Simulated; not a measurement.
# FeSnAg2S4, r2SCAN: a self-consistent calculation at fixed positions

Program: an electronic-structure code (development build), plane waves with its own PAW datasets. The cell is strained, with displaced atoms. It was generated, and needn't be a real material.

## Input

Lengths are in Å, energies in eV and positions fractional. Keys for the starting density, mixing and convergence are left out.

```yaml
crystal:
  lattice:
    - [-0.043152, 5.619296, -0.000565]
    - [5.898686, -0.043152, -0.150108]
    - [3.071076, 2.788611, -5.580419]
  atoms:
    - { symbol: Fe, position: [0.971219, 0.985627, 0.012821] }
    - { symbol: Sn, position: [0.476701, 0.488489, 0.019232] }
    - { symbol: Ag, position: [0.227001, 0.775299, 0.493871] }
    - { symbol: Ag, position: [0.760295, 0.251758, 0.521603] }
    - { symbol: S, position: [0.400521, 0.395013, 0.678612] }
    - { symbol: S, position: [0.582151, 0.080768, 0.264845] }
    - { symbol: S, position: [0.922027, 0.888684, 0.684557] }
    - { symbol: S, position: [0.147372, 0.674497, 0.247244] }
kpoints:
  mp_grid: { grid: [4, 4, 4], shift: [0.5, 0.5, 0.0] }
magnetization:
  spin_polarized: false
scf:
  occupations: { method: fermi_dirac, width: 0.1052 }
  lower_state_search: "off"
hamiltonian:
  pseudopotentials: { kind: paw }
  xc: r2scan
basis:
  ecutwfc: 500
```

## Result

- Free energy: -29352.1810 eV per cell, -3669.0226 eV per atom (its zero depends on the PAW datasets)
- Energy extrapolated to zero smearing: -29352.0843 eV per cell
- Valence electrons: 92
- k-points at the start of the run: 32
- Spin: not polarised

Electrons near each atom are the smooth valence density's integral over a sphere (radii in Å: Fe 1.40, Sn 1.40, Ag 1.40, S 1.32). The spheres may overlap, only waves up to 11 Å⁻¹ are summed, and the values aren't ionic charges.

| Atom | Electrons |
|---|---|
| Fe 1 | 15.10 |
| Sn 2 | 12.08 |
| Ag 3 | 18.90 |
| Ag 4 | 18.24 |
| S 5 | 5.34 |
| S 6 | 5.57 |
| S 7 | 5.70 |
| S 8 | 5.46 |

Long-wave Fourier components of the smooth valence density, as its integral over the cell times exp(-iG·r), in electrons:

| h k l | d, Å | Re | Im |
|---|---|---|---|
| 0 0 1 | 5.500 | -11.7 | -1.66 |
| 0 1 1 | 5.309 | 4.74 | -0.97 |
| 0 1 0 | 5.086 | 7.02 | 2.14 |
| 1 0 1 | 5.005 | -3.87 | 2.60 |
| 1 0 0 | 5.002 | 5.23 | -0.83 |
| 1 -1 0 | 4.097 | -6.44 | -3.38 |
| 1 1 1 | 4.036 | -7.56 | 5.50 |
| 1 -1 -1 | 3.342 | 44.5 | -3.11 |
| 1 1 2 | 3.311 | 49.5 | -13.6 |
| 1 -1 1 | 3.232 | 43.8 | 13.1 |
| 1 1 0 | 3.200 | 47.6 | 14.4 |
| 0 1 2 | 3.187 | -0.13 | 0.34 |
| 1 0 2 | 3.072 | 10.2 | 1.09 |
| 1 0 -1 | 3.070 | 3.54 | -0.27 |

This state isn't known to be the ground state.
